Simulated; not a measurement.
# Ge3Ag3Ca3, PBE: a self-consistent calculation at fixed positions

Program: an electronic-structure code (development build), plane waves with its own PAW datasets. The cell is a known structure type with other elements put in, at an estimated volume. It was generated, and needn't be a real material.

## Input

Lengths are in Å, energies in eV and positions fractional. Keys for the starting density, mixing and convergence are left out.

```yaml
crystal:
  lattice:
    - [3.6032, 6.240926, 0.0]
    - [-3.6032, 6.240926, 0.0]
    - [0.0, 0.0, 4.255525]
  atoms:
    - { symbol: Ge, position: [0.0, 0.0, 0.0] }
    - { symbol: Ag, position: [0.24925, 0.75075, 0.5] }
    - { symbol: Ag, position: [0.75075, 0.0, 0.5] }
    - { symbol: Ag, position: [0.0, 0.24925, 0.5] }
    - { symbol: Ca, position: [0.58268, 0.41732, 0.0] }
    - { symbol: Ca, position: [0.41732, 0.0, 0.0] }
    - { symbol: Ca, position: [0.0, 0.58268, 0.0] }
    - { symbol: Ge, position: [0.3333, 0.3334, 0.5] }
    - { symbol: Ge, position: [0.6667, 0.6666, 0.5] }
kpoints:
  mp_grid: { grid: [3, 3, 4], shift: [0.0, 0.0, 0.5] }
magnetization:
  spin_polarized: false
scf:
  occupations: { method: fermi_dirac }
  lower_state_search: "off"
hamiltonian:
  pseudopotentials: { kind: paw }
  xc: pbe
basis:
  ecutwfc: 420
```

## Result

- Free energy: -41111.0976 eV per cell, -4567.8997 eV per atom (its zero depends on the PAW datasets)
- Energy extrapolated to zero smearing: -41111.0228 eV per cell
- Valence electrons: 129
- k-points at the start of the run: 8
- Spin: not polarised

Electrons near each atom are the smooth valence density's integral over a sphere (radii in Å: Ge 1.40, Ag 1.40, Ca 1.40). The spheres may overlap, only waves up to 11 Å⁻¹ are summed, and the values aren't ionic charges.

| Atom | Electrons |
|---|---|
| Ge 1 | 12.90 |
| Ag 2 | 18.05 |
| Ag 3 | 18.05 |
| Ag 4 | 18.05 |
| Ca 5 | 8.51 |
| Ca 6 | 8.51 |
| Ca 7 | 8.51 |
| Ge 8 | 12.98 |
| Ge 9 | 12.98 |

Long-wave Fourier components of the smooth valence density, as its integral over the cell times exp(-iG·r), in electrons:

| h k l | d, Å | Re | Im |
|---|---|---|---|
| 1 0 0 | 6.241 | 11.0 | 0.00 |
| 1 1 0 | 6.241 | 11.0 | 0.00 |
| 0 1 0 | 6.241 | 11.0 | 0.00 |
| 0 0 1 | 4.255 | -35.9 | 0.00 |
| 2 1 0 | 3.603 | 10.1 | -16.3 |
| 1 -1 0 | 3.603 | 10.1 | 16.3 |
| 1 2 0 | 3.603 | 10.1 | 16.3 |
| 1 0 1 | 3.516 | 2.30 | 0.00 |
| 1 0 -1 | 3.516 | 2.30 | 0.00 |
| 1 1 1 | 3.516 | 2.30 | 0.00 |
| 1 1 -1 | 3.516 | 2.30 | 0.00 |
| 0 1 1 | 3.516 | 2.31 | 0.00 |
| 0 1 -1 | 3.516 | 2.31 | 0.00 |
| 2 0 0 | 3.120 | -1.45 | 0.00 |

This state isn't known to be the ground state.
